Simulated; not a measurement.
# OSnP3, PBE: a self-consistent calculation at fixed positions

Program: an electronic-structure code (development build), plane waves with its own PAW datasets. The cell is a known structure type with other elements put in, at an estimated volume. It was generated, and needn't be a real material.

## Input

Lengths are in Å, energies in eV and positions fractional. Keys for the starting density, mixing and convergence are left out.

```yaml
crystal:
  lattice:
    - [4.460101, 0.0, 0.0]
    - [0.0, 4.460101, 0.0]
    - [0.0, 0.0, 4.460101]
  atoms:
    - { symbol: O, position: [0.5, 0.5, 0.5] }
    - { symbol: Sn, position: [0.0, 0.0, 0.0] }
    - { symbol: P, position: [0.0, 0.5, 0.5] }
    - { symbol: P, position: [0.5, 0.0, 0.5] }
    - { symbol: P, position: [0.5, 0.5, 0.0] }
kpoints:
  mp_grid: { grid: [4, 4, 4], shift: [0.0, 0.0, 0.0] }
magnetization:
  spin_polarized: false
scf:
  occupations: { method: fermi_dirac }
  lower_state_search: "off"
hamiltonian:
  pseudopotentials: { kind: paw }
  xc: pbe
basis:
  ecutwfc: 420
```

## Result

- Free energy: -8853.5857 eV per cell, -1770.7171 eV per atom (its zero depends on the PAW datasets)
- Energy extrapolated to zero smearing: -8853.5179 eV per cell
- Valence electrons: 35
- k-points at the start of the run: 10
- Spin: not polarised

Electrons near each atom are the smooth valence density's integral over a sphere (radii in Å: O 0.95, Sn 1.40, P 1.39). The spheres may overlap, only waves up to 11 Å⁻¹ are summed, and the values aren't ionic charges.

| Atom | Electrons |
|---|---|
| O 1 | 5.53 |
| Sn 2 | 11.99 |
| P 3 | 4.07 |
| P 4 | 4.07 |
| P 5 | 4.07 |

Long-wave Fourier components of the smooth valence density, as its integral over the cell times exp(-iG·r), in electrons:

| h k l | d, Å | Re | Im |
|---|---|---|---|
| 0 0 1 | 4.460 | 2.38 | 0.00 |
| 0 1 0 | 4.460 | 2.38 | 0.00 |
| 1 0 0 | 4.460 | 2.38 | 0.00 |
| 0 1 1 | 3.154 | 10.9 | 0.00 |
| 0 1 -1 | 3.154 | 10.9 | 0.00 |
| 1 0 1 | 3.154 | 10.9 | 0.00 |
| 1 0 -1 | 3.154 | 10.9 | 0.00 |
| 1 1 0 | 3.154 | 10.9 | 0.00 |
| 1 -1 0 | 3.154 | 10.9 | 0.00 |
| 1 1 1 | 2.575 | 6.34 | 0.00 |
| 1 1 -1 | 2.575 | 6.34 | 0.00 |
| 1 -1 1 | 2.575 | 6.34 | 0.00 |
| 1 -1 -1 | 2.575 | 6.34 | 0.00 |
| 0 0 2 | 2.230 | 11.2 | 0.00 |

This state isn't known to be the ground state.
